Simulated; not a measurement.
# H2Sn2Ga2Ca2, PBE: a self-consistent calculation at fixed positions

Program: an electronic-structure code (development build), plane waves with its own PAW datasets. The cell is a known structure type with other elements put in, at an estimated volume, with no exact symmetry. It was generated, and needn't be a real material.

## Input

Lengths are in Å, energies in eV and positions fractional. Keys for the starting density, mixing and convergence are left out.

```yaml
crystal:
  lattice:
    - [2.14346076, 3.78534823, -4.88387839]
    - [-2.14534715, 3.74883059, -0.02874833]
    - [2.27497217, 3.78606221, 4.94246691]
  atoms:
    - { symbol: H, position: [0.348829, 0.676281, 0.313871] }
    - { symbol: H, position: [0.853167, 0.675154, 0.817763] }
    - { symbol: Sn, position: [0.447251, 0.32834, 0.896769] }
    - { symbol: Sn, position: [0.948392, 0.336946, 0.393112] }
    - { symbol: Ga, position: [0.025486, 0.659192, 0.639298] }
    - { symbol: Ga, position: [0.53007, 0.662342, 0.153309] }
    - { symbol: Ca, position: [0.001563, 0.996327, 0.000786] }
    - { symbol: Ca, position: [0.502133, 0.999942, 0.510635] }
kpoints:
  mp_grid: { grid: [3, 5, 3], shift: [0.5, 0.5, 0.0] }
magnetization:
  spin_polarized: false
scf:
  occupations: { method: fermi_dirac }
  lower_state_search: "off"
hamiltonian:
  pseudopotentials: { kind: paw }
  xc: pbe
basis:
  ecutwfc: 420
```

## Result

- Free energy: -23282.8949 eV per cell, -2910.3619 eV per atom (its zero depends on the PAW datasets)
- Energy extrapolated to zero smearing: -23282.8938 eV per cell
- Valence electrons: 76
- k-points at the start of the run: 23
- Spin: not polarised

Electrons near each atom are the smooth valence density's integral over a sphere (radii in Å: H 0.66, Sn 1.40, Ga 1.40, Ca 1.40). The spheres may overlap, only waves up to 11 Å⁻¹ are summed, and the values aren't ionic charges.

| Atom | Electrons |
|---|---|
| H 1 | 0.66 |
| H 2 | 0.65 |
| Sn 3 | 12.42 |
| Sn 4 | 12.45 |
| Ga 5 | 12.25 |
| Ga 6 | 12.27 |
| Ca 7 | 8.39 |
| Ca 8 | 8.40 |

Long-wave Fourier components of the smooth valence density, as its integral over the cell times exp(-iG·r), in electrons:

| h k l | d, Å | Re | Im |
|---|---|---|---|
| 0 0 1 | 6.077 | -0.60 | -0.33 |
| 1 0 0 | 5.942 | 0.10 | 0.27 |
| 1 0 -1 | 4.912 | -20.5 | -7.79 |
| 1 1 0 | 3.973 | -1.07 | 0.13 |
| 0 1 1 | 3.934 | 1.36 | 0.25 |
| 1 0 1 | 3.797 | -7.81 | 2.45 |
| 1 1 1 | 3.767 | -6.91 | -1.84 |
| 0 1 0 | 3.742 | -8.06 | 1.86 |
| 0 0 2 | 3.038 | 9.47 | -1.32 |
| 1 0 -2 | 3.033 | 1.04 | -0.79 |
| 1 1 -1 | 3.010 | 40.7 | 7.69 |
| 2 1 0 | 2.989 | 8.43 | 0.49 |
| 0 1 2 | 2.989 | 39.5 | -7.99 |
| 2 0 -1 | 2.982 | -0.14 | 0.21 |

This state isn't known to be the ground state.
